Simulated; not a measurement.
# Rh4Mn4, r2SCAN: a self-consistent calculation at fixed positions

Program: an electronic-structure code (development build), plane waves with its own PAW datasets. The cell is strained, with displaced atoms. It was generated, and needn't be a real material.

## Input

Lengths are in Å, energies in eV and positions fractional. Keys for the starting density, mixing and convergence are left out.

```yaml
crystal:
  lattice:
    - [2.946921, -0.013882, -2.949952]
    - [-0.025494, 5.869115, 0.002271]
    - [2.969369, -0.011612, 2.9724]
  atoms:
    - { symbol: Rh, position: [0.039714, 0.26702, 0.496306] }
    - { symbol: Rh, position: [0.975551, 0.7569, 0.544053] }
    - { symbol: Rh, position: [0.394086, 0.28017, 0.0656] }
    - { symbol: Rh, position: [0.512615, 0.769132, 0.018252] }
    - { symbol: Mn, position: [0.067854, 0.968732, 0.018764] }
    - { symbol: Mn, position: [0.000103, 0.525156, 0.936565] }
    - { symbol: Mn, position: [0.584691, 0.049668, 0.497274] }
    - { symbol: Mn, position: [0.49198, 0.515262, 0.437153] }
kpoints:
  mp_grid: { grid: [4, 3, 4], shift: [0.0, 0.5, 0.0] }
magnetization:
  spin_polarized: false
scf:
  occupations: { method: fermi_dirac }
  lower_state_search: "off"
hamiltonian:
  pseudopotentials: { kind: paw }
  xc: r2scan
basis:
  ecutwfc: 500
```

## Result

- Free energy: -41269.6705 eV per cell, -5158.7088 eV per atom (its zero depends on the PAW datasets)
- Energy extrapolated to zero smearing: -41269.4161 eV per cell
- Valence electrons: 128
- k-points at the start of the run: 26
- Spin: not polarised

Electrons near each atom are the smooth valence density's integral over a sphere (radii in Å: Rh 1.40, Mn 1.40). The spheres may overlap, only waves up to 11 Å⁻¹ are summed, and the values aren't ionic charges.

| Atom | Electrons |
|---|---|
| Rh 1 | 16.78 |
| Rh 2 | 16.75 |
| Rh 3 | 16.99 |
| Rh 4 | 16.69 |
| Mn 5 | 15.22 |
| Mn 6 | 15.33 |
| Mn 7 | 14.93 |
| Mn 8 | 15.32 |

Long-wave Fourier components of the smooth valence density, as its integral over the cell times exp(-iG·r), in electrons:

| h k l | d, Å | Re | Im |
|---|---|---|---|
| 0 1 0 | 5.869 | -2.64 | 2.15 |
| 0 0 1 | 4.201 | -0.81 | -5.14 |
| 1 0 0 | 4.170 | 2.93 | -7.84 |
| 0 1 -1 | 3.425 | 7.39 | 8.32 |
| 1 -1 0 | 3.410 | 10.6 | -0.03 |
| 0 1 1 | 3.407 | -6.37 | 7.12 |
| 1 1 0 | 3.389 | -9.52 | 6.65 |
| 1 0 -1 | 2.961 | 2.48 | -27.4 |
| 1 0 1 | 2.958 | -4.74 | 1.12 |
| 0 2 0 | 2.934 | -3.01 | 2.31 |
| 1 -1 1 | 2.651 | 4.51 | -17.5 |
| 1 -1 -1 | 2.645 | 0.74 | 3.45 |
| 1 1 -1 | 2.643 | -2.08 | -2.64 |
| 1 1 1 | 2.632 | -4.80 | -15.8 |

This state isn't known to be the ground state.
